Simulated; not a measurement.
# SP2Mn2, a composed functional: a self-consistent calculation at fixed positions

Program: an electronic-structure code (development build), plane waves with its own PAW datasets. The cell is a known structure type with other elements put in, at an estimated volume. It was generated, and needn't be a real material.

## Input

Lengths are in Å, energies in eV and positions fractional. Keys for the starting density, mixing and convergence are left out.

```yaml
crystal:
  lattice:
    - [1.974796, 3.420444, 0.0]
    - [-1.974796, 3.420444, 0.0]
    - [0.0, 0.0, 6.705632]
  atoms:
    - { symbol: S, position: [0.0, 0.0, 0.0] }
    - { symbol: P, position: [0.3333, 0.3334, 0.26] }
    - { symbol: P, position: [0.6667, 0.6666, 0.74] }
    - { symbol: Mn, position: [0.3333, 0.3334, 0.62] }
    - { symbol: Mn, position: [0.6667, 0.6666, 0.38] }
kpoints:
  mp_grid: { grid: [3, 3, 2], shift: [0, 0, 0] }
magnetization:
  spin_polarized: false
scf:
  occupations: { method: fermi_dirac }
hamiltonian:
  pseudopotentials: { kind: paw }
  xc:
    exchange: pbe
    correlation: pbe
    exx: { coeff: 0.273, omega: 0.176 }
basis:
  ecutwfc: 420
```

## Result

The hybrid ran on the mesh above. Its free energy and density were then corrected to a 5×5×3 mesh, by adding the change that a PBE run showed between the two meshes.

- Free energy: -10202.8826 eV per cell, -2040.5765 eV per atom (its zero depends on the PAW datasets)
- Valence electrons: 46
- k-points at the start of the run: 8
- Spin: not polarised

Electrons near each atom are the smooth valence density's integral over a sphere (radii in Å: S 1.32, P 1.39, Mn 1.40). The spheres may overlap, only waves up to 11 Å⁻¹ are summed, and the values aren't ionic charges.

| Atom | Electrons |
|---|---|
| S 1 | 4.95 |
| P 2 | 4.46 |
| P 3 | 4.46 |
| Mn 4 | 14.50 |
| Mn 5 | 14.50 |

Long-wave Fourier components of the smooth valence density, as its integral over the cell times exp(-iG·r), in electrons:

| h k l | d, Å | Re | Im |
|---|---|---|---|
| 0 0 1 | 6.706 | -15.6 | 0.00 |
| 0 1 0 | 3.420 | -10.3 | 0.00 |
| 1 0 0 | 3.420 | -10.3 | 0.00 |
| 1 1 0 | 3.420 | -10.3 | 0.00 |
| 0 0 2 | 3.353 | 0.52 | 0.00 |
| 0 1 1 | 3.047 | 19.7 | 0.00 |
| 0 1 -1 | 3.047 | 1.13 | 0.00 |
| 1 1 1 | 3.047 | 1.11 | 0.00 |
| 1 1 -1 | 3.047 | 19.7 | 0.00 |
| 1 0 1 | 3.047 | 19.7 | 0.00 |
| 1 0 -1 | 3.047 | 1.11 | 0.00 |
| 0 1 2 | 2.394 | -13.1 | 0.00 |
| 0 1 -2 | 2.394 | 16.6 | 0.00 |
| 1 0 2 | 2.394 | -13.1 | 0.00 |

A later search on this cell and these settings reached a state 80 meV per atom lower, so the state above isn't the ground state.
